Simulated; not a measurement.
# TiSe2, r2SCAN0: a self-consistent calculation at fixed positions

Program: an electronic-structure code (development build), plane waves with its own PAW datasets. The cell is a known structure type with other elements put in, at an estimated volume. It was generated, and needn't be a real material.

## Input

Lengths are in Å, energies in eV and positions fractional. Keys for the starting density, mixing and convergence are left out.

```yaml
crystal:
  lattice:
    - [1.866451, 3.232784, 0.0]
    - [-1.866451, 3.232784, 0.0]
    - [0.0, 0.0, 6.085869]
  atoms:
    - { symbol: Ti, position: [0.0, 0.0, 0.0], spin: 1.0 }
    - { symbol: Se, position: [0.3333, 0.3334, 0.25] }
    - { symbol: Se, position: [0.6667, 0.6666, 0.75] }
kpoints:
  mp_grid: { grid: [3, 3, 2], shift: [0, 0, 0] }
magnetization:
  spin_polarized: true
scf:
  occupations: { method: fermi_dirac }
hamiltonian:
  pseudopotentials: { kind: paw }
  xc: r2scan0
basis:
  ecutwfc: 500
```

## Result

The hybrid ran on the mesh above. Its free energy and density were then corrected to a 6×6×3 mesh, by adding the change that an r2SCAN run showed between the two meshes.

- Free energy: -13461.5360 eV per cell, -4487.1787 eV per atom (its zero depends on the PAW datasets)
- Valence electrons: 44
- k-points at the start of the run: 8
- Spin: collinear, with every site's spin moment under 0.01 μB

Electrons near each atom are the smooth valence density's integral over a sphere (radii in Å: Ti 1.40, Se 1.40). The spheres may overlap, only waves up to 11 Å⁻¹ are summed, and the values aren't ionic charges.

| Atom | Electrons |
|---|---|
| Ti 1 | 10.57 |
| Se 2 | 15.08 |
| Se 3 | 15.08 |

Long-wave Fourier components of the smooth valence density, as its integral over the cell times exp(-iG·r), in electrons:

| h k l | d, Å | Re | Im |
|---|---|---|---|
| 0 0 1 | 6.086 | 10.2 | 0.00 |
| 0 1 0 | 3.233 | -3.94 | 0.00 |
| 1 1 0 | 3.233 | -3.93 | 0.00 |
| 1 0 0 | 3.233 | -3.93 | 0.00 |
| 0 0 2 | 3.043 | -14.8 | 0.00 |
| 0 1 1 | 2.855 | -11.5 | 0.00 |
| 0 1 -1 | 2.855 | 25.0 | 0.00 |
| 1 0 1 | 2.855 | -11.5 | 0.00 |
| 1 0 -1 | 2.855 | 25.0 | 0.00 |
| 1 1 1 | 2.855 | 25.0 | 0.00 |
| 1 1 -1 | 2.855 | -11.5 | 0.00 |
| 0 1 2 | 2.216 | 13.8 | 0.00 |
| 0 1 -2 | 2.216 | 14.0 | 0.00 |
| 1 0 2 | 2.216 | 13.8 | 0.00 |

This state isn't known to be the ground state.
